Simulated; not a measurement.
# Pr2Rh4, r2SCAN: a self-consistent calculation at fixed positions

Program: an electronic-structure code (development build), plane waves with its own PAW datasets. The cell is a known structure type with other elements put in, at an estimated volume. It was generated, and needn't be a real material.

## Input

Lengths are in Å, energies in eV and positions fractional. Keys for the starting density, mixing and convergence are left out.

```yaml
crystal:
  lattice:
    - [0.0, 3.77397, 3.77397]
    - [3.77397, 0.0, 3.77397]
    - [3.77397, 3.77397, 0.0]
  atoms:
    - { symbol: Pr, position: [0.0, 0.0, 0.0] }
    - { symbol: Pr, position: [0.25, 0.25, 0.25] }
    - { symbol: Rh, position: [0.625, 0.625, 0.625] }
    - { symbol: Rh, position: [0.125, 0.625, 0.625] }
    - { symbol: Rh, position: [0.625, 0.625, 0.125] }
    - { symbol: Rh, position: [0.625, 0.125, 0.625] }
kpoints:
  mp_grid: { grid: [4, 4, 4], shift: [0.0, 0.0, 0.0] }
magnetization:
  spin_polarized: false
scf:
  occupations: { method: fermi_dirac }
  lower_state_search: standard
hamiltonian:
  pseudopotentials: { kind: paw }
  xc: r2scan
basis:
  ecutwfc: 500
```

## Result

- Free energy: -39560.6394 eV per cell, -6593.4399 eV per atom (its zero depends on the PAW datasets)
- Energy extrapolated to zero smearing: -39560.3570 eV per cell
- Valence electrons: 94
- k-points at the start of the run: 8
- Spin: not polarised

Electrons near each atom are the smooth valence density's integral over a sphere (radii in Å: Pr 1.40, Rh 1.40). The spheres may overlap, only waves up to 11 Å⁻¹ are summed, and the values aren't ionic charges.

| Atom | Electrons |
|---|---|
| Pr 1 | 10.54 |
| Pr 2 | 10.54 |
| Rh 3 | 16.43 |
| Rh 4 | 16.43 |
| Rh 5 | 16.43 |
| Rh 6 | 16.43 |

Long-wave Fourier components of the smooth valence density, as its integral over the cell times exp(-iG·r), in electrons:

| h k l | d, Å | Re | Im |
|---|---|---|---|
| 0 0 1 | 4.358 | -10.8 | 10.8 |
| 0 1 0 | 4.358 | -10.8 | 10.8 |
| 1 0 0 | 4.358 | -10.8 | 10.8 |
| 1 1 1 | 4.358 | -10.8 | -10.8 |
| 0 1 -1 | 2.669 | 9.09 | 0.00 |
| 1 0 -1 | 2.669 | 9.09 | 0.00 |
| 1 1 2 | 2.669 | 9.09 | 0.00 |
| 1 2 1 | 2.669 | 9.09 | 0.00 |
| 1 -1 0 | 2.669 | 9.09 | 0.00 |
| 2 1 1 | 2.669 | 9.09 | 0.00 |
| 0 1 2 | 2.276 | 14.7 | 14.7 |
| 0 2 1 | 2.276 | 14.7 | 14.7 |
| 1 0 2 | 2.276 | 14.7 | 14.7 |
| 1 1 -1 | 2.276 | 14.7 | -14.7 |

This state isn't known to be the ground state.
